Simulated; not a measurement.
# Ga2P2O6H2, PBE: a self-consistent calculation at fixed positions

Program: an electronic-structure code (development build), plane waves with its own PAW datasets. The cell is a known structure type with other elements put in, then strained and with its atoms displaced. It was generated, and needn't be a real material.

## Input

Lengths are in Å, energies in eV and positions fractional. Keys for the starting density, mixing and convergence are left out.

```yaml
crystal:
  lattice:
    - [4.516669, 0.015996, 3.919433]
    - [3.414941, -5.898901, -0.016101]
    - [2.353097, 0.006861, -3.948829]
  atoms:
    - { symbol: Ga, position: [0.739238, 0.2695, 0.833523] }
    - { symbol: Ga, position: [0.02653, 0.724896, 0.606533] }
    - { symbol: P, position: [0.356764, 0.287085, 0.27659] }
    - { symbol: P, position: [0.637603, 0.725768, 0.040127] }
    - { symbol: O, position: [0.595544, 0.16153, 0.167588] }
    - { symbol: O, position: [0.746577, 0.857756, 0.8315] }
    - { symbol: O, position: [0.137691, 0.44451, 0.96318] }
    - { symbol: O, position: [0.561491, 0.574312, 0.903352] }
    - { symbol: O, position: [0.400663, 0.394263, 0.478886] }
    - { symbol: O, position: [0.803237, 0.604047, 0.380738] }
    - { symbol: H, position: [0.256582, 0.150203, 0.361097] }
    - { symbol: H, position: [0.403777, 0.852645, 0.01809] }
kpoints:
  mp_grid: { grid: [4, 3, 4], shift: [0.0, 0.0, 0.5] }
magnetization:
  spin_polarized: false
scf:
  occupations: { method: fermi_dirac }
  lower_state_search: "off"
hamiltonian:
  pseudopotentials: { kind: paw }
  xc: pbe
basis:
  ecutwfc: 420
```

## Result

- Free energy: -12512.8222 eV per cell, -1042.7352 eV per atom (its zero depends on the PAW datasets)
- Energy extrapolated to zero smearing: -12512.7575 eV per cell
- Valence electrons: 74
- k-points at the start of the run: 24
- Spin: not polarised

Electrons near each atom are the smooth valence density's integral over a sphere (radii in Å: Ga 1.40, P 1.39, O 0.95, H 0.66). The spheres may overlap, only waves up to 11 Å⁻¹ are summed, and the values aren't ionic charges.

| Atom | Electrons |
|---|---|
| Ga 1 | 11.81 |
| Ga 2 | 11.82 |
| P 3 | 9.35 |
| P 4 | 9.11 |
| O 5 | 5.82 |
| O 6 | 5.85 |
| O 7 | 5.87 |
| O 8 | 5.91 |
| O 9 | 6.08 |
| O 10 | 5.88 |
| H 11 | 0.86 |
| H 12 | 0.86 |

Long-wave Fourier components of the smooth valence density, as its integral over the cell times exp(-iG·r), in electrons:

| h k l | d, Å | Re | Im |
|---|---|---|---|
| 0 1 0 | 5.910 | -16.2 | 0.16 |
| 1 0 0 | 5.282 | -3.71 | 16.3 |
| 1 1 0 | 5.256 | -2.25 | 18.9 |
| 0 0 1 | 4.231 | 5.09 | 11.3 |
| 0 1 1 | 4.220 | -4.43 | -10.0 |
| 1 0 -1 | 3.939 | -0.99 | 1.05 |
| 1 1 1 | 3.316 | -0.32 | 0.77 |
| 1 -1 0 | 3.283 | -0.43 | -9.21 |
| 1 -1 -1 | 3.278 | -3.47 | 21.0 |
| 1 1 -1 | 3.277 | 5.04 | -19.2 |
| 1 2 0 | 3.265 | 1.76 | -10.6 |
| 0 1 -1 | 2.977 | 6.73 | -6.24 |
| 0 2 1 | 2.966 | -5.01 | -6.01 |
| 0 2 0 | 2.955 | -15.0 | -0.65 |

This state isn't known to be the ground state.
